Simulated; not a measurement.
# Ba2Cu3Br2O4, a composed functional: a self-consistent calculation at fixed positions

Program: an electronic-structure code (development build), plane waves with its own PAW datasets. The cell is a crystal's, with a point defect. It was generated, and needn't be a real material.

## Input

Lengths are in Å, energies in eV and positions fractional. Keys for the starting density, mixing and convergence are left out.

```yaml
crystal:
  lattice:
    - [0.012341, 5.527089, -0.043557]
    - [5.484306, 0.012341, 0.042385]
    - [2.692629, 2.826949, -7.233463]
  atoms:
    - { symbol: Ba, position: [0.33749, 0.344338, 0.276244] }
    - { symbol: Ba, position: [0.702179, 0.677165, 0.6907] }
    - { symbol: Cu, position: [0.554118, 0.994048, 0.974086] }
    - { symbol: Cu, position: [0.962284, 0.494369, 0.992713] }
    - { symbol: Cu, position: [0.003946, 0.001875, 0.002754] }
    - { symbol: Br, position: [0.703746, 0.217765, 0.489392] }
    - { symbol: O, position: [0.261433, 0.76026, 0.496417] }
    - { symbol: O, position: [0.248606, 0.279459, 0.981718] }
    - { symbol: Br, position: [0.267674, 0.780169, 0.97693] }
    - { symbol: O, position: [0.767176, 0.748262, 0.9989] }
    - { symbol: O, position: [0.712948, 0.225712, 0.034903] }
kpoints:
  mp_grid: { grid: [4, 4, 3], shift: [0.5, 0.5, 0.0] }
magnetization:
  spin_polarized: false
scf:
  occupations: { method: fermi_dirac, width: 0.0648 }
  lower_state_search: "off"
hamiltonian:
  pseudopotentials: { kind: paw }
  xc: { exchange: r2scan, correlation: pbe }
total_charge: 2
basis:
  ecutwfc: 500
```

## Result

- Free energy: -39690.8048 eV per cell, -3608.2550 eV per atom (its zero depends on the PAW datasets)
- Energy extrapolated to zero smearing: -39690.7005 eV per cell
- Valence electrons: 113
- k-points at the start of the run: 24
- Spin: not polarised

Electrons near each atom are the smooth valence density's integral over a sphere (radii in Å: Ba 1.40, Cu 1.40, Br 1.40, O 0.95). The spheres may overlap, only waves up to 11 Å⁻¹ are summed, and the values aren't ionic charges.

| Atom | Electrons |
|---|---|
| Ba 1 | 7.31 |
| Ba 2 | 7.33 |
| Cu 3 | 19.68 |
| Cu 4 | 19.45 |
| Cu 5 | 19.48 |
| Br 6 | 6.14 |
| O 7 | 5.27 |
| O 8 | 5.57 |
| Br 9 | 7.34 |
| O 10 | 5.78 |
| O 11 | 5.71 |

Long-wave Fourier components of the smooth valence density, as its integral over the cell times exp(-iG·r), in electrons:

| h k l | d, Å | Re | Im |
|---|---|---|---|
| 0 0 1 | 7.232 | 60.2 | 2.71 |
| 1 0 1 | 5.190 | 9.97 | 8.21 |
| 0 1 0 | 5.154 | 12.6 | 0.21 |
| 1 0 0 | 5.135 | 8.89 | 9.64 |
| 0 1 1 | 5.101 | 5.27 | 0.27 |
| 1 1 1 | 3.902 | -15.4 | -5.18 |
| 1 -1 0 | 3.884 | -12.8 | 1.20 |
| 1 0 2 | 3.662 | 23.8 | 4.83 |
| 0 1 -1 | 3.649 | 24.9 | -5.10 |
| 0 0 2 | 3.616 | 64.4 | 5.10 |
| 1 0 -1 | 3.605 | 24.1 | 10.2 |
| 0 1 2 | 3.593 | 22.1 | 4.23 |
| 1 -1 1 | 3.453 | -6.23 | 0.37 |
| 1 1 2 | 3.434 | -7.04 | -5.39 |

This state isn't known to be the ground state.
